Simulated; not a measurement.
# Au4C6, a composed functional: a self-consistent calculation at fixed positions

Program: an electronic-structure code (development build), plane waves with its own PAW datasets. The cell is a crystal's, with a point defect. It was generated, and needn't be a real material.

## Input

Lengths are in Å, energies in eV and positions fractional. Keys for the starting density, mixing and convergence are left out.

```yaml
crystal:
  lattice:
    - [5.10708, 0.011893, -0.016068]
    - [2.538896, -6.311539, 0.00392]
    - [1.296608, 0.010335, -3.847209]
  atoms:
    - { symbol: Au, position: [0.127864, 0.781506, 0.004661] }
    - { symbol: C, position: [0.888439, 0.217107, 0.00082] }
    - { symbol: Au, position: [0.489158, 0.512822, 0.49004] }
    - { symbol: Au, position: [0.981421, 0.5021, 0.497444] }
    - { symbol: C, position: [0.665524, 0.009117, 0.522809] }
    - { symbol: C, position: [0.312703, 0.991901, 0.48693] }
    - { symbol: C, position: [0.527566, 0.257375, 0.811135] }
    - { symbol: Au, position: [0.207353, 0.248643, 0.156465] }
    - { symbol: C, position: [0.450865, 0.761984, 0.177625] }
    - { symbol: C, position: [0.797861, 0.758065, 0.796517] }
kpoints:
  mp_grid: { grid: [4, 3, 5], shift: [0.5, 0.5, 0.0] }
magnetization:
  spin_polarized: false
scf:
  occupations: { method: fermi_dirac }
  lower_state_search: "off"
hamiltonian:
  pseudopotentials: { kind: paw }
  xc: { exchange: slater, correlation: lyp }
basis:
  ecutwfc: 420
```

## Result

- Free energy: -52433.4427 eV per cell, -5243.3443 eV per atom (its zero depends on the PAW datasets)
- Energy extrapolated to zero smearing: -52433.3776 eV per cell
- Valence electrons: 100
- k-points at the start of the run: 30
- Spin: not polarised

Electrons near each atom are the smooth valence density's integral over a sphere (radii in Å: Au 1.40, C 1.06). The spheres may overlap, only waves up to 11 Å⁻¹ are summed, and the values aren't ionic charges.

| Atom | Electrons |
|---|---|
| Au 1 | 18.11 |
| C 2 | 3.26 |
| Au 3 | 18.35 |
| Au 4 | 18.87 |
| C 5 | 3.26 |
| C 6 | 3.41 |
| C 7 | 3.89 |
| Au 8 | 19.10 |
| C 9 | 3.79 |
| C 10 | 3.60 |

Long-wave Fourier components of the smooth valence density, as its integral over the cell times exp(-iG·r), in electrons:

| h k l | d, Å | Re | Im |
|---|---|---|---|
| 0 1 0 | 6.317 | -22.1 | 1.42 |
| 1 0 0 | 4.520 | 8.92 | -20.2 |
| 1 1 0 | 4.510 | -3.13 | 1.34 |
| 0 0 1 | 3.843 | -5.86 | -10.1 |
| 1 0 1 | 3.496 | -1.36 | -16.7 |
| 1 1 1 | 3.485 | -0.95 | 12.3 |
| 0 1 -1 | 3.289 | 31.0 | 1.95 |
| 0 1 1 | 3.278 | 15.4 | 3.59 |
| 1 -1 0 | 3.181 | 2.48 | -5.54 |
| 1 2 0 | 3.171 | -6.65 | 20.6 |
| 0 2 0 | 3.159 | -3.65 | 2.03 |
| 1 -1 1 | 2.759 | 6.54 | -12.3 |
| 1 2 1 | 2.743 | 7.25 | 13.7 |
| 1 1 -1 | 2.570 | 12.0 | -1.39 |

This state isn't known to be the ground state.
